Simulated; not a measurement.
# Sb2Na2Ti2O, PBE: a self-consistent calculation at fixed positions

Program: an electronic-structure code (development build), plane waves with its own PAW datasets. The cell is strained, with displaced atoms. It was generated, and needn't be a real material.

## Input

Lengths are in Å, energies in eV and positions fractional. Keys for the starting density, mixing and convergence are left out.

```yaml
crystal:
  lattice:
    - [0.078325, 4.127669, 0.060732]
    - [4.104268, 0.078325, -0.016368]
    - [2.123929, 1.981917, -8.43559]
  atoms:
    - { symbol: Sb, position: [0.145138, 0.135228, 0.749991] }
    - { symbol: Sb, position: [0.887585, 0.897314, 0.238722] }
    - { symbol: Na, position: [0.32021, 0.31327, 0.362528] }
    - { symbol: Na, position: [0.697941, 0.687446, 0.623684] }
    - { symbol: Ti, position: [0.473435, 0.998195, 0.99499] }
    - { symbol: Ti, position: [0.988186, 0.511816, 0.997301] }
    - { symbol: O, position: [0.495794, 0.496811, 0.99812] }
kpoints:
  mp_grid: { grid: [5, 5, 2], shift: [0.5, 0.0, 0.5] }
magnetization:
  spin_polarized: false
scf:
  occupations: { method: fermi_dirac }
  lower_state_search: "off"
hamiltonian:
  pseudopotentials: { kind: paw }
  xc: pbe
basis:
  ecutwfc: 420
```

## Result

- Free energy: -21513.6218 eV per cell, -3073.3745 eV per atom (its zero depends on the PAW datasets)
- Energy extrapolated to zero smearing: -21513.5621 eV per cell
- Valence electrons: 78
- k-points at the start of the run: 25
- Spin: not polarised

Electrons near each atom are the smooth valence density's integral over a sphere (radii in Å: Sb 1.40, Na 1.40, Ti 1.40, O 0.95). The spheres may overlap, only waves up to 11 Å⁻¹ are summed, and the values aren't ionic charges.

| Atom | Electrons |
|---|---|
| Sb 1 | 13.26 |
| Sb 2 | 13.27 |
| Na 3 | 8.31 |
| Na 4 | 8.30 |
| Ti 5 | 11.10 |
| Ti 6 | 11.07 |
| O 7 | 5.72 |

Long-wave Fourier components of the smooth valence density, as its integral over the cell times exp(-iG·r), in electrons:

| h k l | d, Å | Re | Im |
|---|---|---|---|
| 0 0 1 | 8.455 | 17.4 | 0.14 |
| 0 0 2 | 4.227 | -0.31 | -0.69 |
| 1 0 0 | 4.034 | 4.64 | -2.22 |
| 0 1 1 | 3.994 | 4.32 | -0.55 |
| 1 0 1 | 3.980 | 5.17 | -2.17 |
| 0 1 0 | 3.978 | 5.27 | -0.97 |
| 1 0 -1 | 3.376 | -5.27 | -0.13 |
| 0 1 2 | 3.330 | -4.86 | 2.23 |
| 0 1 -1 | 3.303 | -4.15 | 1.65 |
| 1 0 2 | 3.283 | -3.55 | -0.42 |
| 1 1 1 | 2.966 | 20.8 | -4.59 |
| 1 -1 0 | 2.854 | 20.6 | -2.83 |
| 0 0 3 | 2.818 | 26.3 | 2.28 |
| 1 1 0 | 2.811 | -18.4 | -0.55 |

This state isn't known to be the ground state.
